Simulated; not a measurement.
# ZnN2Cl2, r2SCAN: a self-consistent calculation at fixed positions

Program: an electronic-structure code (development build), plane waves with its own PAW datasets. The cell is a known structure type with other elements put in, then strained and with its atoms displaced. It was generated, and needn't be a real material.

## Input

Lengths are in Å, energies in eV and positions fractional. Keys for the starting density, mixing and convergence are left out.

```yaml
crystal:
  lattice:
    - [4.095244, 4.121349, -0.21989]
    - [4.194339, -4.21912, -0.064431]
    - [0.13765, 0.074258, -3.83207]
  atoms:
    - { symbol: Zn, position: [0.997348, 0.999603, 0.994659] }
    - { symbol: "N", position: [0.237014, 0.74456, 0.022539] }
    - { symbol: "N", position: [0.743638, 0.261666, 0.002006] }
    - { symbol: Cl, position: [0.213454, 0.213723, 0.496733] }
    - { symbol: Cl, position: [0.785632, 0.763334, 0.513302] }
kpoints:
  mp_grid: { grid: [3, 3, 5], shift: [0.0, 0.0, 0.5] }
magnetization:
  spin_polarized: false
scf:
  occupations: { method: fermi_dirac, width: 0.0125 }
  lower_state_search: "off"
hamiltonian:
  pseudopotentials: { kind: paw }
  xc: r2scan
basis:
  ecutwfc: 500
```

## Result

- Free energy: -6250.6253 eV per cell, -1250.1251 eV per atom (its zero depends on the PAW datasets)
- Energy extrapolated to zero smearing: -6250.6200 eV per cell
- Valence electrons: 36
- k-points at the start of the run: 23
- Spin: not polarised

Electrons near each atom are the smooth valence density's integral over a sphere (radii in Å: Zn 1.40, N 1.02, Cl 1.28). The spheres may overlap, only waves up to 11 Å⁻¹ are summed, and the values aren't ionic charges.

| Atom | Electrons |
|---|---|
| Zn 1 | 11.11 |
| N 2 | 4.10 |
| N 3 | 4.09 |
| Cl 4 | 6.03 |
| Cl 5 | 6.00 |

Long-wave Fourier components of the smooth valence density, as its integral over the cell times exp(-iG·r), in electrons:

| h k l | d, Å | Re | Im |
|---|---|---|---|
| 0 1 0 | 5.948 | 11.9 | 0.17 |
| 1 0 0 | 5.797 | 13.3 | 0.18 |
| 1 -1 0 | 4.167 | 11.5 | -1.16 |
| 1 1 0 | 4.136 | 8.46 | -0.17 |
| 0 0 1 | 3.823 | 7.68 | 0.02 |
| 1 0 1 | 3.311 | 6.26 | 0.52 |
| 0 1 1 | 3.250 | 7.15 | 0.27 |
| 0 1 -1 | 3.183 | 6.94 | -0.39 |
| 1 0 -1 | 3.084 | 7.72 | -0.14 |
| 0 2 0 | 2.974 | -4.07 | -0.64 |
| 1 1 1 | 2.912 | 20.3 | 0.47 |
| 2 0 0 | 2.898 | -3.65 | -0.51 |
| 1 -1 1 | 2.874 | -4.08 | 1.01 |
| 1 -1 -1 | 2.764 | -3.81 | -0.85 |

This state isn't known to be the ground state.
